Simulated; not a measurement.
# Al4Hg2S8, a composed functional: a self-consistent calculation at fixed positions

Program: an electronic-structure code (development build), plane waves with its own PAW datasets. The cell is a slab in vacuum. It was generated, and needn't be a real material.

## Input

Lengths are in Å, energies in eV and positions fractional. Keys for the starting density, mixing and convergence are left out.

```yaml
crystal:
  lattice:
    - [6.36913, 0.0, 0.0]
    - [2.361636, -4.80492, 0.0]
    - [0.0, 0.0, 25.96787885]
  atoms:
    - { symbol: Al, position: [0.300189, 0.333067, 0.44361505] }
    - { symbol: Al, position: [0.762277, 0.119401, 0.63611494] }
    - { symbol: Hg, position: [0.077277, 0.982599, 0.34965203] }
    - { symbol: Hg, position: [0.521382, 0.736282, 0.53962875] }
    - { symbol: Al, position: [0.909335, 0.041116, 0.48853937] }
    - { symbol: Al, position: [0.371803, 0.810695, 0.67267253] }
    - { symbol: S, position: [0.989702, 0.293354, 0.42588708] }
    - { symbol: S, position: [0.437337, 0.091207, 0.61486363] }
    - { symbol: S, position: [0.605749, 0.955328, 0.46589495] }
    - { symbol: S, position: [0.050054, 0.748422, 0.64848726] }
    - { symbol: S, position: [0.770818, 0.839297, 0.32732747] }
    - { symbol: S, position: [0.199034, 0.622111, 0.51687717] }
    - { symbol: S, position: [0.402872, 0.526697, 0.3771715] }
    - { symbol: S, position: [0.886905, 0.302278, 0.56466077] }
kpoints:
  mp_grid: { grid: [3, 4, 1], shift: [0.5, 0.5, 0.0] }
magnetization:
  spin_polarized: false
scf:
  occupations: { method: fermi_dirac }
  lower_state_search: "off"
hamiltonian:
  pseudopotentials: { kind: paw }
  xc: { exchange: rpw86, correlation: pbe }
efield:
  axis: 3
  dipole_correction: true
  amplitude: 0.266
basis:
  ecutwfc: 420
```

## Result

- Free energy: -37317.0940 eV per cell, -2665.5067 eV per atom (its zero depends on the PAW datasets)
- Energy extrapolated to zero smearing: -37316.9279 eV per cell
- Valence electrons: 100
- k-points at the start of the run: 6
- Spin: not polarised

Electrons near each atom are the smooth valence density's integral over a sphere (radii in Å: Al 1.40, Hg 1.40, S 1.32). The spheres may overlap, only waves up to 11 Å⁻¹ are summed, and the values aren't ionic charges.

| Atom | Electrons |
|---|---|
| Al 1 | 2.68 |
| Al 2 | 2.45 |
| Hg 3 | 18.55 |
| Hg 4 | 18.66 |
| Al 5 | 2.32 |
| Al 6 | 1.95 |
| S 7 | 5.51 |
| S 8 | 5.42 |
| S 9 | 5.55 |
| S 10 | 5.45 |
| S 11 | 4.96 |
| S 12 | 5.44 |
| S 13 | 5.23 |
| S 14 | 5.35 |

Long-wave Fourier components of the smooth valence density, as its integral over the cell times exp(-iG·r), in electrons:

| h k l | d, Å | Re | Im |
|---|---|---|---|
| 0 0 1 | 25.968 | -77.3 | -9.40 |
| 0 0 2 | 12.984 | 28.0 | 7.31 |
| 0 0 3 | 8.656 | 9.93 | 6.74 |
| 0 0 4 | 6.492 | -14.9 | -21.9 |
| 1 0 0 | 5.716 | 1.02 | -5.36 |
| 1 0 1 | 5.582 | 1.77 | -11.0 |
| 1 0 -1 | 5.582 | 7.83 | 17.1 |
| 1 0 2 | 5.231 | -11.1 | 21.1 |
| 1 0 -2 | 5.231 | -22.3 | -16.1 |
| 0 0 5 | 5.194 | -3.13 | 26.6 |
| 1 1 0 | 4.891 | 12.7 | -14.0 |
| 1 1 1 | 4.807 | -7.47 | 3.63 |
| 1 1 -1 | 4.807 | -6.46 | 24.3 |
| 0 1 0 | 4.805 | 16.9 | 19.2 |

This state isn't known to be the ground state.
